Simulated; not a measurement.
# Ni4Tl2F8, a composed functional: a self-consistent calculation at fixed positions

Program: an electronic-structure code (development build), plane waves with its own PAW datasets. The cell is a known structure type with other elements put in, then strained and with its atoms displaced. It was generated, and needn't be a real material.

## Input

Lengths are in Å, energies in eV and positions fractional. Keys for the starting density, mixing and convergence are left out.

```yaml
crystal:
  lattice:
    - [0.118616, 4.331357, 4.256429]
    - [4.393987, 0.098092, 4.276953]
    - [4.417651, 4.375546, 0.074427]
  atoms:
    - { symbol: Ni, position: [0.499269, 0.480255, 0.499456] }
    - { symbol: Ni, position: [0.99249, 0.488432, 0.496405] }
    - { symbol: Ni, position: [0.514213, 0.480446, 0.020544] }
    - { symbol: Ni, position: [0.482925, 0.993331, 0.531468] }
    - { symbol: Tl, position: [0.120865, 0.116898, 0.150373] }
    - { symbol: Tl, position: [0.899056, 0.865995, 0.886118] }
    - { symbol: F, position: [0.24429, 0.219401, 0.279426] }
    - { symbol: F, position: [0.241069, 0.760605, 0.728956] }
    - { symbol: F, position: [0.223251, 0.238609, 0.778091] }
    - { symbol: F, position: [0.748864, 0.213985, 0.754684] }
    - { symbol: F, position: [0.728051, 0.273985, 0.260047] }
    - { symbol: F, position: [0.77001, 0.707637, 0.783059] }
    - { symbol: F, position: [0.213745, 0.755385, 0.26474] }
    - { symbol: F, position: [0.742584, 0.769943, 0.241013] }
kpoints:
  mp_grid: { grid: [4, 4, 4], shift: [0.0, 0.0, 0.5] }
magnetization:
  spin_polarized: false
scf:
  occupations: { method: gaussian, width: 0.0126 }
  lower_state_search: "off"
hamiltonian:
  pseudopotentials: { kind: paw }
  xc: { exchange: { rpw86: 0.22, pbe: 0.78 }, correlation: lda }
basis:
  ecutwfc: 420
```

## Result

- Free energy: -53147.0614 eV per cell, -3796.2187 eV per atom (its zero depends on the PAW datasets)
- Energy extrapolated to zero smearing: -53147.0584 eV per cell
- Valence electrons: 154
- k-points at the start of the run: 32
- Spin: not polarised

Electrons near each atom are the smooth valence density's integral over a sphere (radii in Å: Ni 1.38, Tl 1.40, F 0.96). The spheres may overlap, only waves up to 11 Å⁻¹ are summed, and the values aren't ionic charges.

| Atom | Electrons |
|---|---|
| Ni 1 | 17.49 |
| Ni 2 | 17.43 |
| Ni 3 | 17.47 |
| Ni 4 | 17.43 |
| Tl 5 | 12.84 |
| Tl 6 | 13.55 |
| F 7 | 6.91 |
| F 8 | 7.01 |
| F 9 | 6.87 |
| F 10 | 6.96 |
| F 11 | 6.87 |
| F 12 | 6.81 |
| F 13 | 6.91 |
| F 14 | 6.92 |

Long-wave Fourier components of the smooth valence density, as its integral over the cell times exp(-iG·r), in electrons:

| h k l | d, Å | Re | Im |
|---|---|---|---|
| 1 1 1 | 5.068 | 16.6 | -0.64 |
| 0 0 1 | 4.951 | -18.6 | -0.99 |
| 0 1 0 | 4.918 | -16.0 | -3.61 |
| 1 0 0 | 4.887 | -14.1 | -0.39 |
| 0 1 1 | 4.344 | -0.92 | 5.85 |
| 1 0 1 | 4.302 | 1.40 | 5.27 |
| 1 1 0 | 4.229 | 1.74 | -2.46 |
| 1 1 2 | 3.108 | -13.7 | -1.08 |
| 1 2 1 | 3.064 | -14.7 | 7.10 |
| 2 1 1 | 3.034 | -13.5 | 5.11 |
| 1 -1 0 | 3.008 | 13.4 | -10.6 |
| 0 1 -1 | 2.998 | 13.6 | -1.11 |
| 1 0 -1 | 2.997 | 13.1 | 5.06 |
| 1 2 2 | 2.654 | -32.8 | 4.68 |

This state isn't known to be the ground state.
